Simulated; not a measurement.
# Tl2CdGeSe4, a composed functional: a self-consistent calculation at fixed positions

Program: an electronic-structure code (development build), plane waves with its own PAW datasets. The cell is a known structure type with other elements put in, at an estimated volume. It was generated, and needn't be a real material.

## Input

Lengths are in Å, energies in eV and positions fractional. Keys for the starting density, mixing and convergence are left out.

```yaml
crystal:
  lattice:
    - [-3.975039, 3.975039, 3.356199]
    - [3.975039, -3.975039, 3.356199]
    - [3.975039, 3.975039, -3.356199]
  atoms:
    - { symbol: Tl, position: [0.5, 0.0, 0.5] }
    - { symbol: Tl, position: [0.0, 0.5, 0.5] }
    - { symbol: Cd, position: [0.5, 0.5, 0.0] }
    - { symbol: Ge, position: [0.0, 0.0, 0.0] }
    - { symbol: Se, position: [0.94972, 0.94972, 0.34988] }
    - { symbol: Se, position: [0.05028, 0.40016, 0.0] }
    - { symbol: Se, position: [0.59984, 0.59984, 0.65012] }
    - { symbol: Se, position: [0.40016, 0.05028, 0.0] }
kpoints:
  mp_grid: { grid: [4, 4, 3], shift: [0.5, 0.5, 0.5] }
magnetization:
  spin_polarized: false
scf:
  occupations: { method: fermi_dirac }
  lower_state_search: "off"
hamiltonian:
  pseudopotentials: { kind: paw }
  xc:
    exchange: { pbe: { weight: 1.0, kappa: 0.513, mu: 0.2567 } }
    correlation: lyp
basis:
  ecutwfc: 420
```

## Result

- Free energy: -57434.9526 eV per cell, -7179.3691 eV per atom (its zero depends on the PAW datasets)
- Energy extrapolated to zero smearing: -57434.9489 eV per cell
- Valence electrons: 124
- k-points at the start of the run: 16
- Spin: not polarised

Electrons near each atom are the smooth valence density's integral over a sphere (radii in Å: Tl 1.40, Cd 1.40, Ge 1.40, Se 1.40). The spheres may overlap, only waves up to 11 Å⁻¹ are summed, and the values aren't ionic charges.

| Atom | Electrons |
|---|---|
| Tl 1 | 11.17 |
| Tl 2 | 11.17 |
| Cd 3 | 18.73 |
| Ge 4 | 12.90 |
| Se 5 | 14.98 |
| Se 6 | 14.98 |
| Se 7 | 14.97 |
| Se 8 | 14.98 |

Long-wave Fourier components of the smooth valence density, as its integral over the cell times exp(-iG·r), in electrons:

| h k l | d, Å | Re | Im |
|---|---|---|---|
| 0 0 1 | 5.622 | 20.3 | 0.00 |
| 1 -1 0 | 5.622 | 20.3 | 0.00 |
| 0 1 0 | 5.129 | -1.31 | 0.00 |
| 0 1 -1 | 5.129 | -1.31 | 0.00 |
| 1 0 0 | 5.129 | -1.31 | 0.00 |
| 1 0 -1 | 5.129 | -1.31 | 0.00 |
| 1 -1 1 | 3.975 | 14.5 | 0.00 |
| 1 -1 -1 | 3.975 | 14.5 | 0.00 |
| 1 1 -1 | 3.356 | -4.60 | 0.00 |
| 1 0 1 | 3.142 | -5.88 | -32.1 |
| 0 1 1 | 3.142 | -5.88 | -32.1 |
| 0 1 -2 | 3.142 | -5.88 | -32.1 |
| 1 0 -2 | 3.142 | -5.88 | -32.1 |
| 1 -2 1 | 3.142 | -5.88 | -32.1 |

This state isn't known to be the ground state.
